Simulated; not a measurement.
# Lu6MoTa2, PBE: a self-consistent calculation at fixed positions

Program: an electronic-structure code (development build), plane waves with its own PAW datasets. The cell is a known structure type with other elements put in, then strained and with its atoms displaced. It was generated, and needn't be a real material.

## Input

Lengths are in Å, energies in eV and positions fractional. Keys for the starting density, mixing and convergence are left out.

```yaml
crystal:
  lattice:
    - [3.8369, 6.681354, -0.018141]
    - [-3.840443, 6.683399, -0.003947]
    - [-0.007626, -0.006851, 4.127422]
  atoms:
    - { symbol: Lu, position: [0.241998, 0.769157, 0.967227] }
    - { symbol: Lu, position: [0.7666, 0.001288, 0.974739] }
    - { symbol: Lu, position: [0.01775, 0.221861, 0.045528] }
    - { symbol: Mo, position: [0.993859, 0.992941, 0.483486] }
    - { symbol: Lu, position: [0.59163, 0.398199, 0.500609] }
    - { symbol: Lu, position: [0.428727, 0.951645, 0.494329] }
    - { symbol: Lu, position: [0.995593, 0.607812, 0.517029] }
    - { symbol: Ta, position: [0.371271, 0.304419, 0.995019] }
    - { symbol: Ta, position: [0.653761, 0.671175, 0.986571] }
kpoints:
  mp_grid: { grid: [3, 3, 4], shift: [0.0, 0.0, 0.5] }
magnetization:
  spin_polarized: false
scf:
  occupations: { method: fermi_dirac, width: 0.1059 }
  lower_state_search: "off"
hamiltonian:
  pseudopotentials: { kind: paw }
  xc: pbe
basis:
  ecutwfc: 420
```

## Result

- Free energy: -113210.1043 eV per cell, -12578.9005 eV per atom (its zero depends on the PAW datasets)
- Energy extrapolated to zero smearing: -113209.8737 eV per cell
- Valence electrons: 190
- k-points at the start of the run: 18
- Spin: not polarised

Electrons near each atom are the smooth valence density's integral over a sphere (radii in Å: Lu 1.40, Mo 1.40, Ta 1.40). The spheres may overlap, only waves up to 11 Å⁻¹ are summed, and the values aren't ionic charges.

| Atom | Electrons |
|---|---|
| Lu 1 | 23.23 |
| Lu 2 | 23.29 |
| Lu 3 | 23.12 |
| Mo 4 | 13.06 |
| Lu 5 | 22.98 |
| Lu 6 | 23.04 |
| Lu 7 | 22.88 |
| Ta 8 | 11.13 |
| Ta 9 | 11.23 |

Long-wave Fourier components of the smooth valence density, as its integral over the cell times exp(-iG·r), in electrons:

| h k l | d, Å | Re | Im |
|---|---|---|---|
| 1 1 0 | 6.682 | 17.0 | -0.97 |
| 0 1 0 | 6.659 | 18.6 | 7.40 |
| 1 0 0 | 6.655 | 7.51 | 2.15 |
| 0 0 1 | 4.127 | 6.28 | 3.12 |
| 1 2 0 | 3.854 | -6.20 | -12.2 |
| 2 1 0 | 3.852 | -20.1 | 4.14 |
| 1 -1 0 | 3.839 | -13.4 | -1.44 |
| 1 1 -1 | 3.517 | 24.6 | -2.61 |
| 1 0 -1 | 3.515 | 16.4 | -0.39 |
| 0 1 1 | 3.511 | 9.98 | -7.68 |
| 1 1 1 | 3.506 | 6.24 | 0.23 |
| 0 1 -1 | 3.506 | 30.6 | -5.47 |
| 1 0 1 | 3.500 | 15.5 | -7.78 |
| 2 2 0 | 3.341 | 6.19 | 3.58 |

This state isn't known to be the ground state.
